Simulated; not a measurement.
# Ce2Si4Cr4C2, PBE: a self-consistent calculation at fixed positions

Program: an electronic-structure code (development build), plane waves with its own PAW datasets. The cell is a slab in vacuum. It was generated, and needn't be a real material.

## Input

Lengths are in Å, energies in eV and positions fractional. Keys for the starting density, mixing and convergence are left out.

```yaml
crystal:
  lattice:
    - [5.59392, 0.0, 0.0]
    - [2.772315, 5.905106, 0.0]
    - [0.0, 0.0, 21.28851834]
  atoms:
    - { symbol: Ce, position: [0.856382, 0.913985, 0.4234453] }
    - { symbol: Ce, position: [0.460588, 0.700826, 0.54122149] }
    - { symbol: Si, position: [0.260318, 0.079907, 0.45281529] }
    - { symbol: Si, position: [0.873918, 0.869817, 0.56470071] }
    - { symbol: Si, position: [0.45196, 0.747219, 0.39927626] }
    - { symbol: Si, position: [0.054281, 0.522189, 0.51558189] }
    - { symbol: Cr, position: [0.847982, 0.420454, 0.4249528] }
    - { symbol: Cr, position: [0.458373, 0.191131, 0.5434799] }
    - { symbol: Cr, position: [0.358545, 0.432054, 0.42721263] }
    - { symbol: Cr, position: [0.953485, 0.195979, 0.53927779] }
    - { symbol: C, position: [0.666656, 0.292765, 0.48334041] }
    - { symbol: C, position: [0.270897, 0.078226, 0.60072374] }
kpoints:
  mp_grid: { grid: [4, 3, 1], shift: [0.5, 0.0, 0.0] }
magnetization:
  spin_polarized: false
scf:
  occupations: { method: fermi_dirac }
  lower_state_search: "off"
hamiltonian:
  pseudopotentials: { kind: paw }
  xc: pbe
efield:
  axis: 3
  dipole_correction: true
basis:
  ecutwfc: 420
```

## Result

- Free energy: -29703.1670 eV per cell, -2475.2639 eV per atom (its zero depends on the PAW datasets)
- Energy extrapolated to zero smearing: -29702.8507 eV per cell
- Valence electrons: 104
- k-points at the start of the run: 6
- Spin: not polarised

Electrons near each atom are the smooth valence density's integral over a sphere (radii in Å: Ce 1.40, Si 1.40, Cr 1.40, C 1.06). The spheres may overlap, only waves up to 11 Å⁻¹ are summed, and the values aren't ionic charges.

| Atom | Electrons |
|---|---|
| Ce 1 | 9.40 |
| Ce 2 | 9.42 |
| Si 3 | 3.73 |
| Si 4 | 3.48 |
| Si 5 | 3.58 |
| Si 6 | 3.74 |
| Cr 7 | 13.60 |
| Cr 8 | 13.91 |
| Cr 9 | 13.61 |
| Cr 10 | 14.00 |
| C 11 | 4.00 |
| C 12 | 3.50 |

Long-wave Fourier components of the smooth valence density, as its integral over the cell times exp(-iG·r), in electrons:

| h k l | d, Å | Re | Im |
|---|---|---|---|
| 0 0 1 | 21.288 | -94.8 | -7.29 |
| 0 0 2 | 10.644 | 70.4 | 11.1 |
| 0 0 3 | 7.096 | -38.8 | -9.55 |
| 0 1 0 | 5.905 | -4.77 | -22.1 |
| 0 1 1 | 5.690 | 6.47 | 31.0 |
| 0 1 -1 | 5.690 | 2.27 | 11.6 |
| 0 0 4 | 5.322 | 8.68 | 3.12 |
| 0 1 2 | 5.164 | -6.60 | -35.7 |
| 0 1 -2 | 5.164 | 0.38 | -1.70 |
| 1 0 0 | 5.064 | -4.12 | 2.31 |
| 1 1 0 | 5.047 | 5.23 | -1.98 |
| 1 0 1 | 4.926 | 7.99 | -4.32 |
| 1 0 -1 | 4.926 | -0.30 | -0.35 |
| 1 1 1 | 4.911 | -1.81 | -0.45 |

This state isn't known to be the ground state.
